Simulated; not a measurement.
# O2NaNb, ωPBEh: a self-consistent calculation at fixed positions

Program: an electronic-structure code (development build), plane waves with its own PAW datasets. The cell is a known structure type with other elements put in, at an estimated volume. It was generated, and needn't be a real material.

## Input

Lengths are in Å, energies in eV and positions fractional. Keys for the starting density, mixing and convergence are left out.

```yaml
crystal:
  lattice:
    - [0.0, 2.922399, 0.0]
    - [2.876417, -1.461199, 0.0]
    - [-0.582181, 1.461199, -5.431206]
  atoms:
    - { symbol: O, position: [0.278, 0.761, 0.205] }
    - { symbol: O, position: [0.722, 0.239, 0.795] }
    - { symbol: Na, position: [0.5, 0.5, 0.5] }
    - { symbol: Nb, position: [0.0, 0.0, 0.0], spin: 1.0 }
kpoints:
  mp_grid: { grid: [7, 6, 4], shift: [0, 0, 0] }
magnetization:
  spin_polarized: true
scf:
  occupations: { method: fermi_dirac }
hamiltonian:
  pseudopotentials: { kind: paw }
  xc: wpbeh
basis:
  ecutwfc: 420
```

## Result

- Free energy: -7176.9500 eV per cell, -1794.2375 eV per atom (its zero depends on the PAW datasets)
- Energy extrapolated to zero smearing: -7176.9398 eV per cell
- Valence electrons: 34
- k-points at the start of the run: 86
- Spin: collinear
- Total spin moment of the cell: about 0.0 μB

Electrons near each atom are the smooth valence density's integral over a sphere (radii in Å: O 0.95, Na 1.40, Nb 1.40). The spheres may overlap, only waves up to 11 Å⁻¹ are summed, and the values aren't ionic charges. The spin moments are the program's own, from other spheres that don't overlap.

| Atom | Electrons | Spin moment, μB |
|---|---|---|
| O 1 | 5.84 | 0.01 |
| O 2 | 5.84 | 0.01 |
| Na 3 | 8.49 | 0.00 |
| Nb 4 | 11.95 | 0.00 |

Long-wave Fourier components of the smooth valence density, as the integral over the cell of the density times exp(-iG·r), in electrons:

| h k l | d, Å | Re | Im |
|---|---|---|---|
| 0 0 1 | 5.431 | 5.44 | 0.00 |
| 0 1 0 | 2.860 | 0.48 | 0.00 |
| 0 0 2 | 2.716 | 5.20 | 0.00 |
| 0 1 -1 | 2.650 | 4.38 | 0.00 |
| 1 0 0 | 2.559 | -2.04 | 0.00 |
| 1 -1 1 | 2.559 | -2.04 | 0.00 |
| 1 0 1 | 2.503 | 3.74 | 0.00 |
| 1 -1 0 | 2.503 | 3.73 | 0.00 |
| 0 1 1 | 2.426 | 18.8 | 0.00 |
| 1 0 -1 | 2.163 | 16.0 | 0.00 |
| 1 -1 2 | 2.163 | 16.0 | 0.00 |
| 0 1 -2 | 2.083 | -5.22 | 0.00 |
| 1 0 2 | 2.066 | -3.82 | 0.00 |
| 1 -1 -1 | 2.066 | -3.83 | 0.00 |

This state isn't known to be the ground state.
